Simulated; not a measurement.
# FeHo3C4, r2SCAN: a self-consistent calculation at fixed positions

Program: an electronic-structure code (development build), plane waves with its own PAW datasets. The cell is a known structure type with other elements put in, then strained and with its atoms displaced. It was generated, and needn't be a real material.

## Input

Lengths are in Å, energies in eV and positions fractional. Keys for the starting density, mixing and convergence are left out.

```yaml
crystal:
  lattice:
    - [0.031542, 4.702098, -0.019876]
    - [3.514812, 0.024251, 0.030695]
    - [1.718073, 2.390608, -6.416829]
  atoms:
    - { symbol: Fe, position: [0.990745, 0.493039, 0.000308] }
    - { symbol: Ho, position: [0.501317, 0.99701, 0.99038] }
    - { symbol: Ho, position: [0.817941, 0.821172, 0.386104] }
    - { symbol: Ho, position: [0.175594, 0.187426, 0.621625] }
    - { symbol: C, position: [0.479002, 0.61945, 0.738702] }
    - { symbol: C, position: [0.789748, 0.654222, 0.745629] }
    - { symbol: C, position: [0.541116, 0.337912, 0.243542] }
    - { symbol: C, position: [0.195785, 0.382378, 0.250152] }
kpoints:
  mp_grid: { grid: [4, 5, 3], shift: [0.0, 0.5, 0.0] }
magnetization:
  spin_polarized: false
scf:
  occupations: { method: fermi_dirac }
  lower_state_search: standard
hamiltonian:
  pseudopotentials: { kind: paw }
  xc: r2scan
basis:
  ecutwfc: 500
```

## Result

- Free energy: -39476.8459 eV per cell, -4934.6057 eV per atom (its zero depends on the PAW datasets)
- Energy extrapolated to zero smearing: -39476.3552 eV per cell
- Valence electrons: 95
- k-points at the start of the run: 31
- Spin: not polarised

Electrons near each atom are the smooth valence density's integral over a sphere (radii in Å: Fe 1.40, Ho 1.40, C 1.06). The spheres may overlap, only waves up to 11 Å⁻¹ are summed, and the values aren't ionic charges.

| Atom | Electrons |
|---|---|
| Fe 1 | 15.73 |
| Ho 2 | 19.18 |
| Ho 3 | 19.16 |
| Ho 4 | 19.11 |
| C 5 | 4.00 |
| C 6 | 4.08 |
| C 7 | 3.82 |
| C 8 | 3.86 |

Long-wave Fourier components of the smooth valence density, as its integral over the cell times exp(-iG·r), in electrons:

| h k l | d, Å | Re | Im |
|---|---|---|---|
| 0 0 1 | 6.421 | 5.63 | 1.76 |
| 1 0 1 | 4.428 | 1.81 | -0.52 |
| 1 0 0 | 4.403 | 7.00 | 1.71 |
| 0 1 0 | 3.405 | 7.63 | -0.61 |
| 0 1 1 | 3.375 | 3.62 | -0.20 |
| 0 0 2 | 3.211 | 18.5 | 0.85 |
| 1 0 2 | 3.179 | -22.8 | -0.11 |
| 1 0 -1 | 3.152 | -24.3 | 0.80 |
| 1 1 1 | 2.833 | 6.50 | -2.59 |
| 1 -1 0 | 2.796 | 6.26 | 1.39 |
| 0 1 -1 | 2.740 | -14.6 | -1.10 |
| 0 1 2 | 2.693 | -14.4 | 3.36 |
| 1 1 0 | 2.601 | -38.9 | -0.59 |
| 1 1 2 | 2.584 | -41.7 | -2.27 |

This state isn't known to be the ground state.
